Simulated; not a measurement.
# Se8Sc4Cd2, PBE: a self-consistent calculation at fixed positions

Program: an electronic-structure code (development build), plane waves with its own PAW datasets. The cell is a known structure type with other elements put in, then strained and with its atoms displaced. It was generated, and needn't be a real material.

## Input

Lengths are in Å, energies in eV and positions fractional. Keys for the starting density, mixing and convergence are left out.

```yaml
crystal:
  lattice:
    - [0.011302, 5.791479, 5.794809]
    - [5.802327, 0.003017, 5.803093]
    - [5.800526, 5.797962, 0.004818]
  atoms:
    - { symbol: Se, position: [0.260247, 0.255437, 0.255654] }
    - { symbol: Se, position: [0.283879, 0.740979, 0.731074] }
    - { symbol: Se, position: [0.271803, 0.252476, 0.715103] }
    - { symbol: Se, position: [0.751149, 0.267435, 0.748697] }
    - { symbol: Se, position: [0.732529, 0.255096, 0.255426] }
    - { symbol: Se, position: [0.741406, 0.741563, 0.741576] }
    - { symbol: Se, position: [0.250005, 0.732184, 0.259397] }
    - { symbol: Se, position: [0.740393, 0.74773, 0.260525] }
    - { symbol: Sc, position: [0.496446, 0.501842, 0.502412] }
    - { symbol: Sc, position: [0.009567, 0.499554, 0.497595] }
    - { symbol: Sc, position: [0.501336, 0.508634, 0.999268] }
    - { symbol: Sc, position: [0.507447, 0.000575, 0.48877] }
    - { symbol: Cd, position: [0.130937, 0.119956, 0.123978] }
    - { symbol: Cd, position: [0.881764, 0.867816, 0.87148] }
kpoints:
  mp_grid: { grid: [3, 3, 3], shift: [0.0, 0.5, 0.0] }
magnetization:
  spin_polarized: false
scf:
  occupations: { method: gaussian, width: 0.0169 }
  lower_state_search: "off"
hamiltonian:
  pseudopotentials: { kind: paw }
  xc: pbe
basis:
  ecutwfc: 420
```

## Result

- Free energy: -68823.7650 eV per cell, -4915.9832 eV per atom (its zero depends on the PAW datasets)
- Energy extrapolated to zero smearing: -68823.7650 eV per cell
- Valence electrons: 212
- k-points at the start of the run: 14
- Spin: not polarised

Electrons near each atom are the smooth valence density's integral over a sphere (radii in Å: Se 1.40, Sc 1.40, Cd 1.40). The spheres may overlap, only waves up to 11 Å⁻¹ are summed, and the values aren't ionic charges.

| Atom | Electrons |
|---|---|
| Se 1 | 15.05 |
| Se 2 | 15.07 |
| Se 3 | 15.07 |
| Se 4 | 15.02 |
| Se 5 | 15.05 |
| Se 6 | 15.07 |
| Se 7 | 15.08 |
| Se 8 | 15.04 |
| Sc 9 | 9.30 |
| Sc 10 | 9.29 |
| Sc 11 | 9.29 |
| Sc 12 | 9.32 |
| Cd 13 | 18.66 |
| Cd 14 | 18.68 |

Long-wave Fourier components of the smooth valence density, as its integral over the cell times exp(-iG·r), in electrons:

| h k l | d, Å | Re | Im |
|---|---|---|---|
| 1 1 1 | 6.699 | 1.63 | -0.97 |
| 0 1 0 | 6.694 | 0.33 | 1.47 |
| 0 0 1 | 6.692 | -2.11 | -0.66 |
| 1 0 0 | 6.682 | -2.43 | -0.87 |
| 1 1 0 | 5.796 | -0.19 | 0.31 |
| 0 1 1 | 5.796 | -0.52 | -0.87 |
| 1 0 1 | 5.793 | -0.14 | 2.31 |
| 1 2 1 | 4.103 | -32.3 | -1.91 |
| 1 1 2 | 4.101 | -32.4 | 1.73 |
| 0 1 -1 | 4.099 | 32.1 | 2.27 |
| 2 1 1 | 4.096 | -32.4 | 0.72 |
| 1 -1 0 | 4.094 | 32.0 | -0.63 |
| 1 0 -1 | 4.094 | 33.1 | 3.80 |
| 1 2 2 | 3.498 | -30.3 | -0.98 |

This state isn't known to be the ground state.
